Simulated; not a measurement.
# Mg7C7Ni21, a composed functional: a self-consistent calculation at fixed positions

Program: an electronic-structure code (development build), plane waves with its own PAW datasets. The cell is a slab in vacuum. It was generated, and needn't be a real material.

## Input

Lengths are in Å, energies in eV and positions fractional. Keys for the starting density, mixing and convergence are left out.

```yaml
crystal:
  lattice:
    - [3.845684, 0.0, 0.0]
    - [0.140018, 3.778564, 0.0]
    - [0.0, 0.0, 42.4291852]
  atoms:
    - { symbol: Mg, position: [0.054404, 0.019674, 0.24787116] }
    - { symbol: Mg, position: [0.107744, 0.017538, 0.33841356] }
    - { symbol: Mg, position: [0.172382, 0.000199, 0.43148455] }
    - { symbol: Mg, position: [0.243438, 0.024559, 0.52329256] }
    - { symbol: Mg, position: [0.306027, 0.031045, 0.61502396] }
    - { symbol: Mg, position: [0.36972, 0.031778, 0.70536965] }
    - { symbol: Mg, position: [0.443454, 0.032655, 0.7996662] }
    - { symbol: C, position: [0.509671, 0.508536, 0.2003338] }
    - { symbol: C, position: [0.576103, 0.515121, 0.29279462] }
    - { symbol: C, position: [0.649398, 0.500804, 0.38420136] }
    - { symbol: C, position: [0.730104, 0.50062, 0.47697119] }
    - { symbol: C, position: [0.790683, 0.513505, 0.56822995] }
    - { symbol: C, position: [0.845866, 0.530473, 0.66105461] }
    - { symbol: C, position: [0.917924, 0.549242, 0.75218194] }
    - { symbol: Ni, position: [0.544555, 0.513102, 0.24736457] }
    - { symbol: Ni, position: [0.624355, 0.505041, 0.33745523] }
    - { symbol: Ni, position: [0.683679, 0.515926, 0.43092661] }
    - { symbol: Ni, position: [0.747334, 0.527898, 0.52171709] }
    - { symbol: Ni, position: [0.833354, 0.536316, 0.61394812] }
    - { symbol: Ni, position: [0.870397, 0.54009, 0.70785297] }
    - { symbol: Ni, position: [0.938207, 0.546, 0.79855119] }
    - { symbol: Ni, position: [0.008401, 0.498313, 0.20170733] }
    - { symbol: Ni, position: [0.079278, 0.513511, 0.29304879] }
    - { symbol: Ni, position: [0.156826, 0.521628, 0.38463222] }
    - { symbol: Ni, position: [0.21839, 0.537356, 0.47606072] }
    - { symbol: Ni, position: [0.288878, 0.53032, 0.56919699] }
    - { symbol: Ni, position: [0.332969, 0.547141, 0.66063419] }
    - { symbol: Ni, position: [0.419105, 0.534987, 0.75228117] }
    - { symbol: Ni, position: [0.511555, 0.991451, 0.20062365] }
    - { symbol: Ni, position: [0.593518, 0.996515, 0.29136539] }
    - { symbol: Ni, position: [0.644794, 0.021625, 0.38371741] }
    - { symbol: Ni, position: [0.716782, 0.028252, 0.47657688] }
    - { symbol: Ni, position: [0.767559, 0.021543, 0.56839794] }
    - { symbol: Ni, position: [0.851337, 0.032154, 0.66046185] }
    - { symbol: Ni, position: [0.912599, 0.038835, 0.75203919] }
kpoints:
  mp_grid: { grid: [5, 5, 1], shift: [0.5, 0.0, 0.0] }
magnetization:
  spin_polarized: false
scf:
  occupations: { method: fermi_dirac }
  lower_state_search: "off"
hamiltonian:
  pseudopotentials: { kind: paw }
  xc: { exchange: pbe, correlation: pbe }
efield:
  axis: 3
  dipole_correction: true
basis:
  ecutwfc: 420
```

## Result

- Free energy: -137858.6553 eV per cell, -3938.8187 eV per atom (its zero depends on the PAW datasets)
- Energy extrapolated to zero smearing: -137858.2478 eV per cell
- Valence electrons: 476
- k-points at the start of the run: 13
- Spin: not polarised

Electrons near each atom are the smooth valence density's integral over a sphere (radii in Å: Mg 1.40, C 1.06, Ni 1.38). The spheres may overlap, only waves up to 11 Å⁻¹ are summed, and the values aren't ionic charges.

| Atom | Electrons |
|---|---|
| Mg 1 | 9.22 |
| Mg 2 | 9.19 |
| Mg 3 | 9.19 |
| Mg 4 | 9.18 |
| Mg 5 | 9.21 |
| Mg 6 | 9.20 |
| Mg 7 | 8.98 |
| C 8 | 3.92 |
| C 9 | 4.13 |
| C 10 | 4.07 |
| C 11 | 4.13 |
| C 12 | 4.06 |
| C 13 | 4.04 |
| C 14 | 4.10 |
| Ni 15 | 18.04 |
| Ni 16 | 18.07 |
| Ni 17 | 18.00 |
| Ni 18 | 18.07 |
| Ni 19 | 18.00 |
| Ni 20 | 18.10 |
| Ni 21 | 17.58 |
| Ni 22 | 17.91 |
| Ni 23 | 18.15 |
| Ni 24 | 18.10 |
| Ni 25 | 18.13 |
| Ni 26 | 18.13 |
| Ni 27 | 18.12 |
| Ni 28 | 18.10 |
| Ni 29 | 18.00 |
| Ni 30 | 18.25 |
| Ni 31 | 18.21 |
| Ni 32 | 18.26 |
| Ni 33 | 18.21 |
| Ni 34 | 18.21 |
| Ni 35 | 18.20 |

Long-wave Fourier components of the smooth valence density, as its integral over the cell times exp(-iG·r), in electrons:

| h k l | d, Å | Re | Im |
|---|---|---|---|
| 0 0 1 | 42.429 | -212 | -6.22 |
| 0 0 2 | 21.215 | -93.6 | -5.05 |
| 0 0 3 | 14.143 | 17.5 | 2.44 |
| 0 0 4 | 10.607 | 60.0 | 6.53 |
| 0 0 5 | 8.486 | 29.1 | 4.04 |
| 0 0 6 | 7.072 | -18.1 | -2.32 |
| 0 0 7 | 6.061 | -34.5 | -12.3 |
| 0 0 8 | 5.304 | -14.5 | -4.17 |
| 0 0 9 | 4.714 | 16.4 | 10.5 |
| 0 0 10 | 4.243 | 26.3 | 40.7 |
| 0 0 11 | 3.857 | 12.0 | -69.1 |
| 1 0 0 | 3.843 | -1.33 | 48.6 |
| 1 0 1 | 3.827 | -0.51 | 7.88 |
| 1 0 -1 | 3.827 | 5.85 | -65.3 |

This state isn't known to be the ground state.
